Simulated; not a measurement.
# B2GdRh3, PBE: a self-consistent calculation at fixed positions

Program: an electronic-structure code (development build), plane waves with its own PAW datasets. The cell matches entry 1510706 of the Crystallography Open Database, at 1.028 times its volume per atom.

## Input

Lengths are in Å, energies in eV and positions fractional. Keys for the starting density, mixing and convergence are left out.

```yaml
crystal:
  lattice:
    - [5.4527621, 0.0, 0.0]
    - [-2.72638105, 4.72223528, 0.0]
    - [0.0, 0.0, 3.14066179]
  symmetry: { detect: false, time_reversal: true }
  atoms:
    - { symbol: B, position: [0.3333, 0.6667, 0.0] }
    - { symbol: B, position: [0.6666, 0.3333, 0.0] }
    - { symbol: Gd, position: [0.0, 0.0, 0.0], spin: 7.0 }
    - { symbol: Rh, position: [0.5, 0.0, 0.5], spin: 1.0 }
    - { symbol: Rh, position: [0.5, 0.5, 0.5], spin: 1.0 }
    - { symbol: Rh, position: [0.0, 0.5, 0.5], spin: 1.0 }
kpoints:
  mp_grid: { grid: [4, 4, 6], shift: [0.0, 0.0, 0.0] }
magnetization:
  spin_polarized: true
scf:
  occupations: { method: fermi_dirac }
  lower_state_search: "off"
hamiltonian:
  pseudopotentials: { kind: paw }
  xc: pbe
basis:
  ecutwfc: 420
```

## Result

- Free energy: -28857.0038 eV per cell, -4809.5006 eV per atom (its zero depends on the PAW datasets)
- Energy extrapolated to zero smearing: -28856.9580 eV per cell
- Valence electrons: 75
- k-points at the start of the run: 52
- Spin: collinear
- Total spin moment of the cell: about -7.0 μB

Electrons near each atom are the smooth valence density's integral over a sphere (radii in Å: B 1.15, Gd 1.40, Rh 1.40). The spheres may overlap, only waves up to 11 Å⁻¹ are summed, and the values aren't ionic charges. The spin moments are the program's own, from other spheres that don't overlap.

| Atom | Electrons | Spin moment, μB |
|---|---|---|
| B 1 | 2.95 | 0.01 |
| B 2 | 2.95 | 0.01 |
| Gd 3 | 15.78 | -7.00 |
| Rh 4 | 16.60 | 0.01 |
| Rh 5 | 16.59 | 0.01 |
| Rh 6 | 16.59 | 0.01 |

Long-wave Fourier components of the smooth valence density, as its integral over the cell times exp(-iG·r), in electrons:

| h k l | d, Å | Re | Im |
|---|---|---|---|
| 0 1 0 | 4.722 | -2.16 | 0.00 |
| 1 0 0 | 4.722 | -2.17 | 0.00 |
| 1 -1 0 | 4.722 | -2.17 | 0.00 |
| 0 0 1 | 3.141 | -19.6 | 0.00 |
| 1 1 0 | 2.726 | 1.80 | 0.00 |
| 1 -2 0 | 2.726 | 1.80 | 0.00 |
| 2 -1 0 | 2.726 | 1.80 | 0.00 |
| 0 1 1 | 2.615 | 17.5 | 0.00 |
| 0 1 -1 | 2.615 | 17.5 | 0.00 |
| 1 0 1 | 2.615 | 17.5 | 0.00 |
| 1 0 -1 | 2.615 | 17.5 | 0.00 |
| 1 -1 1 | 2.615 | 17.5 | 0.00 |
| 1 -1 -1 | 2.615 | 17.5 | 0.00 |
| 0 2 0 | 2.361 | 32.3 | 0.00 |

This state isn't known to be the ground state.
